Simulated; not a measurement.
# Ge2Nb, a composed functional: a self-consistent calculation at fixed positions

Program: an electronic-structure code (development build), plane waves with its own PAW datasets. The cell is a known structure type with other elements put in, at an estimated volume. It was generated, and needn't be a real material.

## Input

Lengths are in Å, energies in eV and positions fractional. Keys for the starting density, mixing and convergence are left out.

```yaml
crystal:
  lattice:
    - [3.754929, 0.0, 0.0]
    - [-1.877464, 3.251865, 0.0]
    - [0.0, 0.0, 3.948108]
  atoms:
    - { symbol: Ge, position: [0.3333, 0.6667, 0.5] }
    - { symbol: Ge, position: [0.6666, 0.3333, 0.5] }
    - { symbol: Nb, position: [0.0, 0.0, 0.0] }
kpoints:
  mp_grid: { grid: [6, 6, 5], shift: [0.0, 0.0, 0.5] }
magnetization:
  spin_polarized: false
scf:
  occupations: { method: fermi_dirac }
  lower_state_search: "off"
hamiltonian:
  pseudopotentials: { kind: paw }
  xc: { exchange: { rpbe: 0.24, slater: 0.76 }, correlation: vwn5 }
basis:
  ecutwfc: 420
```

## Result

- Free energy: -12968.7088 eV per cell, -4322.9029 eV per atom (its zero depends on the PAW datasets)
- Energy extrapolated to zero smearing: -12968.6531 eV per cell
- Valence electrons: 41
- k-points at the start of the run: 39
- Spin: not polarised

Electrons near each atom are the smooth valence density's integral over a sphere (radii in Å: Ge 1.40, Nb 1.40). The spheres may overlap, only waves up to 11 Å⁻¹ are summed, and the values aren't ionic charges.

| Atom | Electrons |
|---|---|
| Ge 1 | 13.92 |
| Ge 2 | 13.92 |
| Nb 3 | 11.26 |

Long-wave Fourier components of the smooth valence density, as the integral over the cell of the density times exp(-iG·r), in electrons:

| h k l | d, Å | Re | Im |
|---|---|---|---|
| 0 0 1 | 3.948 | -13.4 | 0.00 |
| 0 1 0 | 3.252 | -2.75 | 0.00 |
| 1 0 0 | 3.252 | -2.75 | 0.00 |
| 1 -1 0 | 3.252 | -2.75 | 0.00 |
| 0 1 1 | 2.510 | 14.1 | 0.00 |
| 0 1 -1 | 2.510 | 14.1 | 0.00 |
| 1 0 1 | 2.510 | 14.1 | 0.00 |
| 1 0 -1 | 2.510 | 14.1 | 0.00 |
| 1 -1 1 | 2.510 | 14.1 | 0.00 |
| 1 -1 -1 | 2.510 | 14.1 | 0.00 |
| 0 0 2 | 1.974 | 18.0 | 0.00 |
| 1 1 0 | 1.877 | 17.1 | 0.00 |
| 1 -2 0 | 1.877 | 17.1 | 0.00 |
| 2 -1 0 | 1.877 | 17.1 | 0.01 |

This state isn't known to be the ground state.
